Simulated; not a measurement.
# GeCl4, PBE: a self-consistent calculation at fixed positions

Program: an electronic-structure code (development build), plane waves with its own PAW datasets. The cell is a known structure type with other elements put in, at an estimated volume. It was generated, and needn't be a real material.

## Input

Lengths are in Å, energies in eV and positions fractional. Keys for the starting density, mixing and convergence are left out.

```yaml
crystal:
  lattice:
    - [5.286768, 0.0, 0.0]
    - [0.0, 5.286768, 0.0]
    - [0.0, 0.0, 5.286768]
  atoms:
    - { symbol: Ge, position: [0.0, 0.0, 0.0] }
    - { symbol: Cl, position: [0.25, 0.25, 0.25] }
    - { symbol: Cl, position: [0.75, 0.75, 0.25] }
    - { symbol: Cl, position: [0.25, 0.75, 0.75] }
    - { symbol: Cl, position: [0.75, 0.25, 0.75] }
kpoints:
  mp_grid: { grid: [4, 4, 4], shift: [0.0, 0.0, 0.0] }
magnetization:
  spin_polarized: false
scf:
  occupations: { method: fermi_dirac }
  lower_state_search: "off"
hamiltonian:
  pseudopotentials: { kind: paw }
  xc: pbe
basis:
  ecutwfc: 420
```

## Result

- Free energy: -8616.7844 eV per cell, -1723.3569 eV per atom (its zero depends on the PAW datasets)
- Energy extrapolated to zero smearing: -8616.7844 eV per cell
- Valence electrons: 42
- k-points at the start of the run: 10
- Spin: not polarised

Electrons near each atom are the smooth valence density's integral over a sphere (radii in Å: Ge 1.40, Cl 1.28). The spheres may overlap, only waves up to 11 Å⁻¹ are summed, and the values aren't ionic charges.

| Atom | Electrons |
|---|---|
| Ge 1 | 12.82 |
| Cl 2 | 6.12 |
| Cl 3 | 6.12 |
| Cl 4 | 6.12 |
| Cl 5 | 6.12 |

Long-wave Fourier components of the smooth valence density, as its integral over the cell times exp(-iG·r), in electrons:

| h k l | d, Å | Re | Im |
|---|---|---|---|
| 0 0 1 | 5.287 | 11.9 | 0.00 |
| 0 1 0 | 5.287 | 11.9 | 0.00 |
| 1 0 0 | 5.287 | 11.9 | 0.00 |
| 0 1 1 | 3.738 | 10.3 | 0.00 |
| 0 1 -1 | 3.738 | 10.3 | 0.00 |
| 1 0 1 | 3.738 | 10.3 | 0.00 |
| 1 0 -1 | 3.738 | 10.3 | 0.00 |
| 1 1 0 | 3.738 | 10.3 | 0.00 |
| 1 -1 0 | 3.738 | 10.3 | 0.00 |
| 1 1 1 | 3.052 | 9.62 | 14.3 |
| 1 1 -1 | 3.052 | 9.62 | -14.3 |
| 1 -1 1 | 3.052 | 9.62 | -14.3 |
| 1 -1 -1 | 3.052 | 9.62 | 14.3 |
| 0 0 2 | 2.643 | -2.39 | 0.00 |

This state isn't known to be the ground state.
